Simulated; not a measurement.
# Ba2F12Cr2, r2SCAN: a self-consistent calculation at fixed positions

Program: an electronic-structure code (development build), plane waves with its own PAW datasets. The cell is strained, with displaced atoms. It was generated, and needn't be a real material.

## Input

Lengths are in Å, energies in eV and positions fractional. Keys for the starting density, mixing and convergence are left out.

```yaml
crystal:
  lattice:
    - [3.648557, 2.056373, 2.335169]
    - [-3.671252, -2.178333, 4.81374]
    - [3.576554, -6.153263, 0.096796]
  atoms:
    - { symbol: Ba, position: [0.503156, 0.509536, 0.991264] }
    - { symbol: Ba, position: [0.492405, 0.008486, 0.497129] }
    - { symbol: F, position: [0.255165, 0.07852, 0.18766] }
    - { symbol: F, position: [0.275817, 0.580583, 0.704748] }
    - { symbol: F, position: [0.275792, 0.572636, 0.305789] }
    - { symbol: F, position: [0.267864, 0.085472, 0.819571] }
    - { symbol: F, position: [0.907732, 0.256956, 0.992847] }
    - { symbol: F, position: [0.889007, 0.757961, 0.512289] }
    - { symbol: F, position: [0.727343, 0.434063, 0.303019] }
    - { symbol: F, position: [0.750475, 0.919466, 0.802865] }
    - { symbol: F, position: [0.109835, 0.728009, 0.00578] }
    - { symbol: F, position: [0.108256, 0.233447, 0.511057] }
    - { symbol: F, position: [0.750981, 0.911802, 0.18615] }
    - { symbol: F, position: [0.732503, 0.406944, 0.700302] }
    - { symbol: Cr, position: [0.001005, 0.99563, 0.005682] }
    - { symbol: Cr, position: [0.998627, 0.48096, 0.516011] }
kpoints:
  mp_grid: { grid: [4, 3, 3], shift: [0.0, 0.5, 0.0] }
magnetization:
  spin_polarized: false
scf:
  occupations: { method: fermi_dirac }
  lower_state_search: "off"
hamiltonian:
  pseudopotentials: { kind: paw }
  xc: r2scan
basis:
  ecutwfc: 500
```

## Result

- Free energy: -28426.0827 eV per cell, -1776.6302 eV per atom (its zero depends on the PAW datasets)
- Energy extrapolated to zero smearing: -28425.7424 eV per cell
- Valence electrons: 132
- k-points at the start of the run: 19
- Spin: not polarised

Electrons near each atom are the smooth valence density's integral over a sphere (radii in Å: Ba 1.40, F 0.96, Cr 1.40). The spheres may overlap, only waves up to 11 Å⁻¹ are summed, and the values aren't ionic charges.

| Atom | Electrons |
|---|---|
| Ba 1 | 7.38 |
| Ba 2 | 7.32 |
| F 3 | 6.76 |
| F 4 | 6.74 |
| F 5 | 6.71 |
| F 6 | 6.75 |
| F 7 | 6.73 |
| F 8 | 6.70 |
| F 9 | 6.70 |
| F 10 | 6.73 |
| F 11 | 6.72 |
| F 12 | 6.76 |
| F 13 | 6.77 |
| F 14 | 6.76 |
| Cr 15 | 15.24 |
| Cr 16 | 14.41 |

Long-wave Fourier components of the smooth valence density, as its integral over the cell times exp(-iG·r), in electrons:

| h k l | d, Å | Re | Im |
|---|---|---|---|
| 0 0 1 | 7.115 | 1.87 | 2.36 |
| 0 1 0 | 6.282 | -0.61 | -1.04 |
| 0 1 1 | 4.758 | 25.1 | 0.85 |
| 1 0 0 | 4.682 | 26.0 | -0.52 |
| 0 1 -1 | 4.662 | 22.2 | 3.26 |
| 1 -1 0 | 4.214 | 3.75 | 0.90 |
| 1 0 1 | 3.952 | 0.61 | -0.14 |
| 1 0 -1 | 3.872 | 1.79 | -2.02 |
| 1 -1 1 | 3.636 | 18.6 | -2.69 |
| 1 -1 -1 | 3.616 | 21.0 | 1.63 |
| 0 0 2 | 3.558 | 16.4 | -3.03 |
| 1 1 0 | 3.418 | 0.98 | -1.29 |
| 0 2 0 | 3.141 | 27.4 | 0.47 |
| 0 1 2 | 3.123 | 3.13 | -1.59 |

This state isn't known to be the ground state.
